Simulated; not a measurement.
# CuCd2P2O8, PBEsol +U: a self-consistent calculation at fixed positions

Program: an electronic-structure code (development build), plane waves with its own PAW datasets. The cell is strained, with displaced atoms. It was generated, and needn't be a real material.

## Input

Lengths are in Å, energies in eV and positions fractional. Keys for the starting density, mixing and convergence are left out.

```yaml
crystal:
  lattice:
    - [4.721194, 0.037263, -0.003557]
    - [1.925421, 5.131143, 0.0206]
    - [0.432402, 1.771463, 6.346808]
  atoms:
    - { symbol: Cu, position: [0.994684, 0.001183, 0.005506], spin: 1.0 }
    - { symbol: Cd, position: [0.280952, 0.284025, 0.312062] }
    - { symbol: Cd, position: [0.721997, 0.719996, 0.6825] }
    - { symbol: P, position: [0.35386, 0.320897, 0.789699] }
    - { symbol: P, position: [0.633078, 0.682941, 0.213265] }
    - { symbol: O, position: [0.801708, 0.384827, 0.326685] }
    - { symbol: O, position: [0.196549, 0.606047, 0.675385] }
    - { symbol: O, position: [0.312893, 0.669386, 0.179298] }
    - { symbol: O, position: [0.689729, 0.313347, 0.839326] }
    - { symbol: O, position: [0.24076, 0.225355, 0.98615] }
    - { symbol: O, position: [0.76602, 0.768471, 0.012432] }
    - { symbol: O, position: [0.390158, 0.127145, 0.658154] }
    - { symbol: O, position: [0.630277, 0.859199, 0.345659] }
kpoints:
  mp_grid: { grid: [4, 4, 3], shift: [0.0, 0.5, 0.0] }
magnetization:
  spin_polarized: true
scf:
  occupations: { method: fermi_dirac, width: 0.0355 }
  lower_state_search: "off"
hamiltonian:
  pseudopotentials: { kind: paw }
  xc: pbesol
  hubbard:
    projectors: all-electron-ortho-atomic
    sites: [{ species: Cu, l: d, u_eff: 4.5 }]
basis:
  ecutwfc: 420
```

## Result

- Free energy: -28923.8688 eV per cell, -2224.9130 eV per atom (its zero depends on the PAW datasets)
- Energy extrapolated to zero smearing: -28923.8688 eV per cell
- Valence electrons: 117
- k-points at the start of the run: 24
- Spin: collinear
- Total spin moment of the cell: about 1.0 μB

Electrons near each atom are the smooth valence density's integral over a sphere (radii in Å: Cu 1.40, Cd 1.40, P 1.39, O 0.95). The spheres may overlap, only waves up to 11 Å⁻¹ are summed, and the values aren't ionic charges. The spin moments are the program's own, from other spheres that don't overlap.

| Atom | Electrons | Spin moment, μB |
|---|---|---|
| Cu 1 | 18.99 | 0.64 |
| Cd 2 | 18.83 | 0.00 |
| Cd 3 | 18.83 | 0.00 |
| P 4 | 10.80 | 0.00 |
| P 5 | 10.58 | 0.00 |
| O 6 | 5.89 | 0.01 |
| O 7 | 5.96 | 0.01 |
| O 8 | 5.89 | 0.06 |
| O 9 | 5.84 | 0.08 |
| O 10 | 6.08 | 0.05 |
| O 11 | 6.00 | 0.06 |
| O 12 | 5.93 | 0.00 |
| O 13 | 5.98 | 0.00 |

Eigenvalues of the Hubbard occupation matrices (spin up; spin down):

- Cu 1 3d: 0.98 0.99 1.00 1.00 1.00; 0.40 0.98 1.00 1.00 1.00

Long-wave Fourier components of the smooth valence density, as the integral over the cell of the density times exp(-iG·r), in electrons:

| h k l | d, Å | Re | Im |
|---|---|---|---|
| 0 0 1 | 6.340 | 10.4 | -1.02 |
| 0 1 0 | 4.922 | 3.01 | -0.22 |
| 0 1 1 | 4.532 | 2.90 | -0.82 |
| 1 0 0 | 4.404 | -0.57 | 1.03 |
| 1 1 0 | 4.079 | -21.7 | 1.82 |
| 1 1 1 | 3.776 | 23.5 | -0.86 |
| 1 0 -1 | 3.681 | 35.5 | 0.39 |
| 1 0 1 | 3.557 | 1.64 | -0.25 |
| 0 1 -1 | 3.458 | 30.0 | -1.73 |
| 0 0 2 | 3.170 | -12.1 | -0.78 |
| 1 1 -1 | 3.165 | 24.6 | 1.65 |
| 0 1 2 | 3.073 | 52.1 | -1.22 |
| 1 -1 0 | 2.822 | 38.0 | 0.94 |
| 1 1 2 | 2.774 | 19.7 | -0.35 |

This state isn't known to be the ground state.
